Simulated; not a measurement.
# Br8Be4, r2SCAN: a self-consistent calculation at fixed positions

Program: an electronic-structure code (development build), plane waves with its own PAW datasets. The cell is strained, with displaced atoms. It was generated, and needn't be a real material.

## Input

Lengths are in Å, energies in eV and positions fractional. Keys for the starting density, mixing and convergence are left out.

```yaml
crystal:
  lattice:
    - [-2.750811, -5.34448, 8.454981]
    - [5.497168, -0.046146, -0.030366]
    - [2.690362, 5.223134, 2.722155]
  atoms:
    - { symbol: Br, position: [0.444225, 0.10234, 0.697314] }
    - { symbol: Br, position: [0.933352, 0.098396, 0.165187] }
    - { symbol: Br, position: [0.048233, 0.877552, 0.863744] }
    - { symbol: Br, position: [0.562372, 0.88841, 0.343678] }
    - { symbol: Br, position: [0.319081, 0.332608, 0.060885] }
    - { symbol: Br, position: [0.817162, 0.324569, 0.591509] }
    - { symbol: Br, position: [0.18447, 0.672612, 0.42082] }
    - { symbol: Br, position: [0.698733, 0.64238, 0.920572] }
    - { symbol: Be, position: [0.131074, 0.056471, 0.078933] }
    - { symbol: Be, position: [0.6372, 0.989607, 0.611591] }
    - { symbol: Be, position: [0.378977, 0.051682, 0.369289] }
    - { symbol: Be, position: [0.868241, 0.996136, 0.883263] }
kpoints:
  mp_grid: { grid: [2, 4, 3], shift: [0.0, 0.5, 0.0] }
magnetization:
  spin_polarized: false
scf:
  occupations: { method: gaussian, width: 0.0148 }
  lower_state_search: "off"
hamiltonian:
  pseudopotentials: { kind: paw }
  xc: r2scan
basis:
  ecutwfc: 500
```

## Result

- Free energy: -22728.8792 eV per cell, -1894.0733 eV per atom (its zero depends on the PAW datasets)
- Energy extrapolated to zero smearing: -22728.8792 eV per cell
- Valence electrons: 64
- k-points at the start of the run: 12
- Spin: not polarised

Electrons near each atom are the smooth valence density's integral over a sphere (radii in Å: Br 1.40, Be 1.31). The spheres may overlap, only waves up to 11 Å⁻¹ are summed, and the values aren't ionic charges.

| Atom | Electrons |
|---|---|
| Br 1 | 6.13 |
| Br 2 | 6.22 |
| Br 3 | 6.30 |
| Br 4 | 6.22 |
| Br 5 | 6.24 |
| Br 6 | 6.20 |
| Br 7 | 6.10 |
| Br 8 | 6.17 |
| Be 9 | 2.25 |
| Be 10 | 2.13 |
| Be 11 | 1.93 |
| Be 12 | 2.42 |

Long-wave Fourier components of the smooth valence density, as its integral over the cell times exp(-iG·r), in electrons:

| h k l | d, Å | Re | Im |
|---|---|---|---|
| 1 0 0 | 9.966 | 0.51 | 1.31 |
| 0 0 1 | 5.895 | 2.21 | 1.17 |
| 1 0 -1 | 5.275 | 10.3 | 0.19 |
| 2 0 0 | 4.983 | 0.56 | 1.45 |
| 0 1 0 | 4.908 | 9.64 | -0.19 |
| 1 0 1 | 4.894 | 0.48 | -0.97 |
| 1 -1 -1 | 4.841 | 10.7 | -1.97 |
| 1 -1 0 | 4.829 | 0.09 | -0.78 |
| 0 1 1 | 4.757 | 1.14 | -1.48 |
| 1 1 0 | 4.073 | 0.10 | 1.05 |
| 2 -1 -1 | 4.040 | 2.06 | -0.88 |
| 2 0 -1 | 3.977 | 1.54 | 1.77 |
| 2 -1 0 | 3.940 | -1.89 | 0.35 |
| 1 1 1 | 3.897 | 1.54 | -0.20 |

This state isn't known to be the ground state.
